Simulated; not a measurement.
# Sm5Fe2B6, a composed functional: a self-consistent calculation at fixed positions

Program: an electronic-structure code (development build), plane waves with its own PAW datasets. The cell is a known structure type with other elements put in, at an estimated volume. It was generated, and needn't be a real material.

## Input

Lengths are in Å, energies in eV and positions fractional. Keys for the starting density, mixing and convergence are left out.

```yaml
crystal:
  lattice:
    - [2.766258, 4.791297, 0.0]
    - [-2.766258, 4.791297, 0.0]
    - [0.0, -3.194198, 8.192114]
  atoms:
    - { symbol: Sm, position: [0.253, 0.253, 0.759] }
    - { symbol: Sm, position: [0.747, 0.747, 0.241] }
    - { symbol: Fe, position: [0.109, 0.109, 0.327] }
    - { symbol: Fe, position: [0.891, 0.891, 0.673] }
    - { symbol: B, position: [0.864, 0.136, 0.5] }
    - { symbol: B, position: [0.5, 0.864, 0.5] }
    - { symbol: B, position: [0.136, 0.5, 0.5] }
    - { symbol: B, position: [0.136, 0.864, 0.5] }
    - { symbol: B, position: [0.5, 0.136, 0.5] }
    - { symbol: B, position: [0.864, 0.5, 0.5] }
    - { symbol: Sm, position: [0.0, 0.0, 0.0] }
    - { symbol: Sm, position: [0.416, 0.416, 0.248] }
    - { symbol: Sm, position: [0.584, 0.584, 0.752] }
kpoints:
  mp_grid: { grid: [4, 4, 3], shift: [0.5, 0.5, 0.0] }
magnetization:
  spin_polarized: false
scf:
  occupations: { method: fermi_dirac }
  lower_state_search: "off"
hamiltonian:
  pseudopotentials: { kind: paw }
  xc: { exchange: rpbe, correlation: lda }
basis:
  ecutwfc: 420
```

## Result

- Free energy: -51602.9564 eV per cell, -3969.4582 eV per atom (its zero depends on the PAW datasets)
- Energy extrapolated to zero smearing: -51601.9268 eV per cell
- Valence electrons: 130
- k-points at the start of the run: 16
- Spin: not polarised

Electrons near each atom are the smooth valence density's integral over a sphere (radii in Å: Sm 1.40, Fe 1.40, B 1.15). The spheres may overlap, only waves up to 11 Å⁻¹ are summed, and the values aren't ionic charges.

| Atom | Electrons |
|---|---|
| Sm 1 | 13.87 |
| Sm 2 | 13.87 |
| Fe 3 | 15.93 |
| Fe 4 | 15.93 |
| B 5 | 3.24 |
| B 6 | 3.24 |
| B 7 | 3.24 |
| B 8 | 3.24 |
| B 9 | 3.24 |
| B 10 | 3.24 |
| Sm 11 | 13.86 |
| Sm 12 | 13.82 |
| Sm 13 | 13.82 |

Long-wave Fourier components of the smooth valence density, as its integral over the cell times exp(-iG·r), in electrons:

| h k l | d, Å | Re | Im |
|---|---|---|---|
| 0 0 1 | 8.192 | -14.2 | 0.00 |
| 0 1 0 | 4.703 | 13.7 | 0.00 |
| 1 0 0 | 4.703 | 13.7 | 0.00 |
| 1 1 -1 | 4.703 | 13.7 | 0.00 |
| 0 1 -1 | 4.464 | 4.02 | 0.00 |
| 1 0 -1 | 4.464 | 4.02 | 0.00 |
| 1 1 0 | 4.464 | 4.02 | 0.00 |
| 0 0 2 | 4.096 | -36.3 | 0.00 |
| 0 1 1 | 3.778 | -4.03 | 0.00 |
| 1 0 1 | 3.778 | -4.03 | 0.00 |
| 1 1 -2 | 3.778 | -4.03 | 0.00 |
| 0 1 -2 | 3.431 | 2.53 | 0.00 |
| 1 0 -2 | 3.431 | 2.53 | 0.00 |
| 1 1 1 | 3.431 | 2.53 | 0.00 |

A later search on this cell and these settings reached a state 4.3 meV per atom lower, so the state above isn't the ground state.
